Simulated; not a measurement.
# BBr, PBEsol: a self-consistent calculation at fixed positions

Program: an electronic-structure code (development build), plane waves with its own PAW datasets. The cell is a known structure type with other elements put in, then strained and with its atoms displaced. It was generated, and needn't be a real material.

## Input

Lengths are in Å, energies in eV and positions fractional. Keys for the starting density, mixing and convergence are left out.

```yaml
crystal:
  lattice:
    - [-0.03281, 2.648487, 2.61829]
    - [2.606651, -0.0161, 2.60158]
    - [2.629438, 2.654564, -0.038887]
  atoms:
    - { symbol: B, position: [0.515924, 0.462382, 0.570834] }
    - { symbol: Br, position: [0.054315, 0.971952, 0.97969] }
kpoints:
  mp_grid: { grid: [6, 6, 6], shift: [0.5, 0.0, 0.5] }
magnetization:
  spin_polarized: false
scf:
  occupations: { method: fermi_dirac }
  lower_state_search: "off"
hamiltonian:
  pseudopotentials: { kind: paw }
  xc: pbesol
basis:
  ecutwfc: 420
```

## Result

- Free energy: -2886.1030 eV per cell, -1443.0515 eV per atom (its zero depends on the PAW datasets)
- Energy extrapolated to zero smearing: -2886.1013 eV per cell
- Valence electrons: 10
- k-points at the start of the run: 108
- Spin: not polarised

Electrons near each atom are the smooth valence density's integral over a sphere (radii in Å: B 1.15, Br 1.40). The spheres may overlap, only waves up to 11 Å⁻¹ are summed, and the values aren't ionic charges.

| Atom | Electrons |
|---|---|
| B 1 | 2.10 |
| Br 2 | 6.00 |

Long-wave Fourier components of the smooth valence density, as its integral over the cell times exp(-iG·r), in electrons:

| h k l | d, Å | Re | Im |
|---|---|---|---|
| 0 0 1 | 3.076 | 1.73 | 0.84 |
| 1 0 0 | 3.066 | 1.50 | -0.82 |
| 0 1 0 | 3.040 | 1.61 | 0.22 |
| 1 1 1 | 3.016 | 1.65 | 0.23 |
| 1 0 1 | 2.659 | 2.93 | -0.91 |
| 0 1 1 | 2.634 | 2.92 | 0.51 |
| 1 1 0 | 2.629 | 2.97 | -0.26 |
| 1 0 -1 | 1.881 | 0.71 | -0.19 |
| 0 1 -1 | 1.878 | 0.73 | 0.17 |
| 1 -1 0 | 1.875 | 0.69 | -0.35 |
| 1 1 2 | 1.868 | 0.70 | -0.10 |
| 2 1 1 | 1.862 | 0.69 | -0.28 |
| 1 2 1 | 1.841 | 0.68 | 0.06 |
| 1 0 2 | 1.606 | -0.05 | 0.08 |

This state isn't known to be the ground state.
